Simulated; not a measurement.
# O4PrClBi2, PBE +U: a self-consistent calculation at fixed positions

Program: an electronic-structure code (development build), plane waves with its own PAW datasets. The cell is strained, with displaced atoms. It was generated, and needn't be a real material.

## Input

Lengths are in Å, energies in eV and positions fractional. Keys for the starting density, mixing and convergence are left out.

```yaml
crystal:
  lattice:
    - [3.822495, -0.004572, 0.024156]
    - [-0.004572, 3.855427, -0.024539]
    - [0.055495, -0.056376, 8.895787]
  atoms:
    - { symbol: O, position: [0.50275, 0.996636, 0.831778] }
    - { symbol: O, position: [0.006031, 0.513514, 0.83905] }
    - { symbol: O, position: [0.492393, 0.999789, 0.16902] }
    - { symbol: O, position: [0.982846, 0.500006, 0.154603] }
    - { symbol: Pr, position: [0.01292, 0.992038, 0.001202], spin: 2.0 }
    - { symbol: Cl, position: [0.97974, 0.990008, 0.503975] }
    - { symbol: Bi, position: [0.519346, 0.490322, 0.709625] }
    - { symbol: Bi, position: [0.524178, 0.491212, 0.288202] }
kpoints:
  mp_grid: { grid: [5, 5, 2], shift: [0.5, 0.5, 0.0] }
magnetization:
  spin_polarized: true
scf:
  occupations: { method: methfessel_paxton, width: 0.0161 }
hamiltonian:
  pseudopotentials: { kind: paw }
  xc: pbe
  hubbard:
    projectors: all-electron-ortho-atomic
    sites:
      - { species: Pr, l: f, u_eff: 4.07 }
      - { species: Cl, l: p, u_eff: 0.0 }
    v: [{ species: [Pr, Cl], l: [f, p], v: 1.1, r_cut: 5.312 }]
basis:
  ecutwfc: 420
```

## Result

- Free energy: -35081.6086 eV per cell, -4385.2011 eV per atom (its zero depends on the PAW datasets)
- Energy extrapolated to zero smearing: -35081.6086 eV per cell
- Valence electrons: 74
- k-points at the start of the run: 26
- Spin: collinear
- Total spin moment of the cell: about 2.0 μB

Electrons near each atom are the smooth valence density's integral over a sphere (radii in Å: O 0.95, Pr 1.40, Cl 1.28, Bi 1.40). The spheres may overlap, only waves up to 11 Å⁻¹ are summed, and the values aren't ionic charges. The spin moments are the program's own, from other spheres that don't overlap.

| Atom | Electrons | Spin moment, μB |
|---|---|---|
| O 1 | 5.72 | -0.01 |
| O 2 | 5.72 | -0.01 |
| O 3 | 5.73 | -0.01 |
| O 4 | 5.74 | -0.01 |
| Pr 5 | 10.54 | 1.88 |
| Cl 6 | 6.21 | 0.00 |
| Bi 7 | 12.77 | 0.00 |
| Bi 8 | 12.80 | 0.00 |

Long-wave Fourier components of the smooth valence density, as the integral over the cell of the density times exp(-iG·r), in electrons:

| h k l | d, Å | Re | Im |
|---|---|---|---|
| 0 0 1 | 8.895 | 10.5 | 0.16 |
| 0 0 2 | 4.447 | -15.0 | -0.78 |
| 0 1 0 | 3.855 | -7.08 | 0.10 |
| 1 0 0 | 3.822 | -7.02 | 2.80 |
| 0 1 -1 | 3.554 | 7.08 | 0.63 |
| 1 0 1 | 3.528 | 8.32 | -1.38 |
| 0 1 1 | 3.521 | 6.25 | 0.58 |
| 1 0 -1 | 3.496 | 7.16 | -1.74 |
| 0 0 3 | 2.965 | -5.29 | -0.12 |
| 0 1 -2 | 2.932 | 21.6 | 0.92 |
| 1 0 2 | 2.917 | 23.4 | -2.02 |
| 0 1 2 | 2.895 | 20.4 | 1.13 |
| 1 0 -2 | 2.881 | 22.4 | -1.60 |
| 1 -1 0 | 2.717 | 4.73 | -3.84 |

This state isn't known to be the ground state. An open f shell has many self-consistent states, and a run often ends in a higher one.
